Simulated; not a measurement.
# Sb4Nb2, revPBE: a self-consistent calculation at fixed positions

Program: an electronic-structure code (development build), plane waves with its own PAW datasets. The cell is a crystal's, with a point defect. It was generated, and needn't be a real material.

## Input

Lengths are in Å, energies in eV and positions fractional. Keys for the starting density, mixing and convergence are left out.

```yaml
crystal:
  lattice:
    - [0.047202, 3.582663, 0.037341]
    - [5.058773, -1.724797, -0.073149]
    - [-0.837003, 1.704916, -6.877887]
  atoms:
    - { symbol: Sb, position: [0.140322, 0.214932, 0.951835] }
    - { symbol: Nb, position: [0.891913, 0.731081, 0.009352] }
    - { symbol: Nb, position: [0.81036, 0.333506, 0.673753] }
    - { symbol: Sb, position: [0.113178, 0.614809, 0.288289] }
    - { symbol: Sb, position: [0.620552, 0.780696, 0.576054] }
    - { symbol: Sb, position: [0.399488, 0.190368, 0.40753] }
kpoints:
  mp_grid: { grid: [5, 4, 3], shift: [0.0, 0.0, 0.5] }
magnetization:
  spin_polarized: false
scf:
  occupations: { method: fermi_dirac }
  lower_state_search: "off"
hamiltonian:
  pseudopotentials: { kind: paw }
  xc: revpbe
basis:
  ecutwfc: 420
```

## Result

- Free energy: -35072.2753 eV per cell, -5845.3792 eV per atom (its zero depends on the PAW datasets)
- Energy extrapolated to zero smearing: -35072.1851 eV per cell
- Valence electrons: 86
- k-points at the start of the run: 31
- Spin: not polarised

Electrons near each atom are the smooth valence density's integral over a sphere (radii in Å: Sb 1.40, Nb 1.40). The spheres may overlap, only waves up to 11 Å⁻¹ are summed, and the values aren't ionic charges.

| Atom | Electrons |
|---|---|
| Sb 1 | 13.39 |
| Nb 2 | 11.44 |
| Nb 3 | 11.67 |
| Sb 4 | 13.50 |
| Sb 5 | 13.33 |
| Sb 6 | 13.43 |

Long-wave Fourier components of the smooth valence density, as its integral over the cell times exp(-iG·r), in electrons:

| h k l | d, Å | Re | Im |
|---|---|---|---|
| 0 0 1 | 6.904 | -7.27 | -0.70 |
| 0 1 0 | 5.049 | -5.91 | -2.01 |
| 0 1 -1 | 4.314 | -7.30 | -3.99 |
| 0 1 1 | 3.873 | 6.85 | 2.88 |
| 0 0 2 | 3.452 | 12.2 | 3.83 |
| 1 0 0 | 3.348 | 7.41 | -0.92 |
| 1 -1 1 | 3.269 | 1.63 | 4.83 |
| 1 0 1 | 3.258 | 5.31 | -7.19 |
| 1 -1 0 | 3.243 | 3.02 | -4.39 |
| 0 1 -2 | 3.012 | -1.89 | -3.02 |
| 1 0 -1 | 2.815 | 32.3 | -2.75 |
| 1 -1 2 | 2.731 | 32.7 | 2.72 |
| 0 1 2 | 2.711 | 21.9 | 1.33 |
| 1 -1 -1 | 2.687 | 17.2 | -6.13 |

This state isn't known to be the ground state.
